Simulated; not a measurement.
# Li2Be2B2O6, a composed functional: a self-consistent calculation at fixed positions

Program: an electronic-structure code (development build), plane waves with its own PAW datasets. The cell is strained, with displaced atoms. It was generated, and needn't be a real material.

## Input

Lengths are in Å, energies in eV and positions fractional. Keys for the starting density, mixing and convergence are left out.

```yaml
crystal:
  lattice:
    - [4.723395, 0.052974, -0.004944]
    - [2.365132, 4.167786, 0.019592]
    - [1.870003, 1.557087, 5.519906]
  atoms:
    - { symbol: Li, position: [0.752176, 0.11774, 0.158031] }
    - { symbol: Li, position: [0.259484, 0.873775, 0.836531] }
    - { symbol: Be, position: [0.351472, 0.740682, 0.339822] }
    - { symbol: Be, position: [0.627363, 0.299753, 0.656593] }
    - { symbol: B, position: [0.077445, 0.405223, 0.272276] }
    - { symbol: B, position: [0.93707, 0.594876, 0.734115] }
    - { symbol: O, position: [0.124164, 0.703128, 0.205043] }
    - { symbol: O, position: [0.866001, 0.306562, 0.804822] }
    - { symbol: O, position: [0.325547, 0.095232, 0.26298] }
    - { symbol: O, position: [0.659635, 0.890181, 0.739854] }
    - { symbol: O, position: [0.247866, 0.588858, 0.656044] }
    - { symbol: O, position: [0.74807, 0.427802, 0.327514] }
kpoints:
  mp_grid: { grid: [5, 5, 3], shift: [0.0, 0.5, 0.5] }
magnetization:
  spin_polarized: false
scf:
  occupations: { method: gaussian, width: 0.0159 }
  lower_state_search: "off"
hamiltonian:
  pseudopotentials: { kind: paw }
  xc: { exchange: { b88: 0.54, pbe: 0.46 }, correlation: pbe }
basis:
  ecutwfc: 420
```

## Result

- Free energy: -4331.2653 eV per cell, -360.9388 eV per atom (its zero depends on the PAW datasets)
- Energy extrapolated to zero smearing: -4331.2653 eV per cell
- Valence electrons: 52
- k-points at the start of the run: 38
- Spin: not polarised

Electrons near each atom are the smooth valence density's integral over a sphere (radii in Å: Li 1.40, Be 1.31, B 1.15, O 0.95). The spheres may overlap, only waves up to 11 Å⁻¹ are summed, and the values aren't ionic charges.

| Atom | Electrons |
|---|---|
| Li 1 | 3.64 |
| Li 2 | 3.66 |
| Be 3 | 4.26 |
| Be 4 | 3.58 |
| B 5 | 4.89 |
| B 6 | 5.02 |
| O 7 | 5.90 |
| O 8 | 5.88 |
| O 9 | 5.97 |
| O 10 | 5.91 |
| O 11 | 5.97 |
| O 12 | 5.89 |

Long-wave Fourier components of the smooth valence density, as its integral over the cell times exp(-iG·r), in electrons:

| h k l | d, Å | Re | Im |
|---|---|---|---|
| 0 0 1 | 5.514 | -2.37 | -0.38 |
| 1 0 0 | 4.036 | 3.72 | -0.17 |
| 0 1 0 | 3.984 | -3.87 | 1.11 |
| 1 1 1 | 3.938 | -0.81 | -0.64 |
| 1 1 0 | 3.780 | 1.51 | -1.07 |
| 0 1 1 | 3.752 | 0.94 | -0.91 |
| 1 0 1 | 3.518 | -3.04 | 0.25 |
| 1 0 -1 | 3.046 | 7.15 | 1.49 |
| 0 1 -1 | 2.877 | 7.89 | -0.38 |
| 1 1 2 | 2.831 | 18.0 | 0.73 |
| 0 0 2 | 2.757 | -23.4 | 0.19 |
| 1 1 -1 | 2.661 | 1.71 | -0.18 |
| 0 1 2 | 2.627 | 5.70 | -0.63 |
| 1 0 2 | 2.455 | -7.36 | -0.26 |

This state isn't known to be the ground state.
